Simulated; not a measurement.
# Al4Hg2Se8, PBEsol: a self-consistent calculation at fixed positions

Program: an electronic-structure code (development build), plane waves with its own PAW datasets. The cell is strained, with displaced atoms. It was generated, and needn't be a real material.

## Input

Lengths are in Å, energies in eV and positions fractional. Keys for the starting density, mixing and convergence are left out.

```yaml
crystal:
  lattice:
    - [-2.864076, 2.843679, 5.346397]
    - [5.862668, -0.015388, 0.079669]
    - [2.833301, 8.776274, -5.49309]
  atoms:
    - { symbol: Al, position: [0.101572, 0.242583, 0.629912] }
    - { symbol: Al, position: [0.653656, 0.262764, 0.126276] }
    - { symbol: Hg, position: [0.016718, 0.013554, 0.993578] }
    - { symbol: Hg, position: [0.503631, 0.989373, 0.509428] }
    - { symbol: Se, position: [0.336198, 0.429692, 0.06011] }
    - { symbol: Se, position: [0.855589, 0.419514, 0.555519] }
    - { symbol: Se, position: [0.180374, 0.132069, 0.424366] }
    - { symbol: Se, position: [0.6664, 0.135944, 0.910494] }
    - { symbol: Se, position: [0.111325, 0.850946, 0.810135] }
    - { symbol: Se, position: [0.590231, 0.872608, 0.298534] }
    - { symbol: Se, position: [0.425479, 0.598522, 0.7093] }
    - { symbol: Se, position: [0.927169, 0.588964, 0.217474] }
    - { symbol: Al, position: [0.260544, 0.482929, 0.259727] }
    - { symbol: Al, position: [0.740562, 0.506848, 0.728409] }
kpoints:
  mp_grid: { grid: [3, 4, 2], shift: [0.0, 0.5, 0.0] }
magnetization:
  spin_polarized: false
scf:
  occupations: { method: fermi_dirac }
  lower_state_search: "off"
hamiltonian:
  pseudopotentials: { kind: paw }
  xc: pbesol
basis:
  ecutwfc: 420
```

## Result

- Free energy: -72835.8444 eV per cell, -5202.5603 eV per atom (its zero depends on the PAW datasets)
- Energy extrapolated to zero smearing: -72835.8443 eV per cell
- Valence electrons: 180
- k-points at the start of the run: 12
- Spin: not polarised

Electrons near each atom are the smooth valence density's integral over a sphere (radii in Å: Al 1.40, Hg 1.40, Se 1.40). The spheres may overlap, only waves up to 11 Å⁻¹ are summed, and the values aren't ionic charges.

| Atom | Electrons |
|---|---|
| Al 1 | 2.13 |
| Al 2 | 2.04 |
| Hg 3 | 18.54 |
| Hg 4 | 18.60 |
| Se 5 | 15.03 |
| Se 6 | 15.18 |
| Se 7 | 15.11 |
| Se 8 | 14.99 |
| Se 9 | 14.91 |
| Se 10 | 15.03 |
| Se 11 | 15.07 |
| Se 12 | 15.04 |
| Al 13 | 2.26 |
| Al 14 | 2.17 |

Long-wave Fourier components of the smooth valence density, as its integral over the cell times exp(-iG·r), in electrons:

| h k l | d, Å | Re | Im |
|---|---|---|---|
| 0 0 1 | 10.349 | -0.92 | 2.06 |
| 1 0 0 | 6.068 | -0.62 | -4.26 |
| 1 0 -1 | 5.420 | 13.8 | -0.66 |
| 0 1 0 | 5.216 | 18.8 | -0.42 |
| 0 0 2 | 5.175 | 18.5 | 6.56 |
| 1 -1 -1 | 5.098 | 23.3 | 5.77 |
| 0 1 1 | 5.093 | -0.77 | 0.97 |
| 1 0 1 | 5.067 | 24.7 | -6.10 |
| 1 -1 0 | 5.055 | -5.85 | 2.32 |
| 0 1 -1 | 4.318 | 0.43 | -2.55 |
| 1 -1 -2 | 4.207 | -1.34 | 0.53 |
| 1 -1 1 | 4.136 | 30.9 | -4.96 |
| 0 1 2 | 4.116 | 31.0 | 2.91 |
| 1 0 -2 | 4.096 | 2.55 | -5.66 |

This state isn't known to be the ground state.
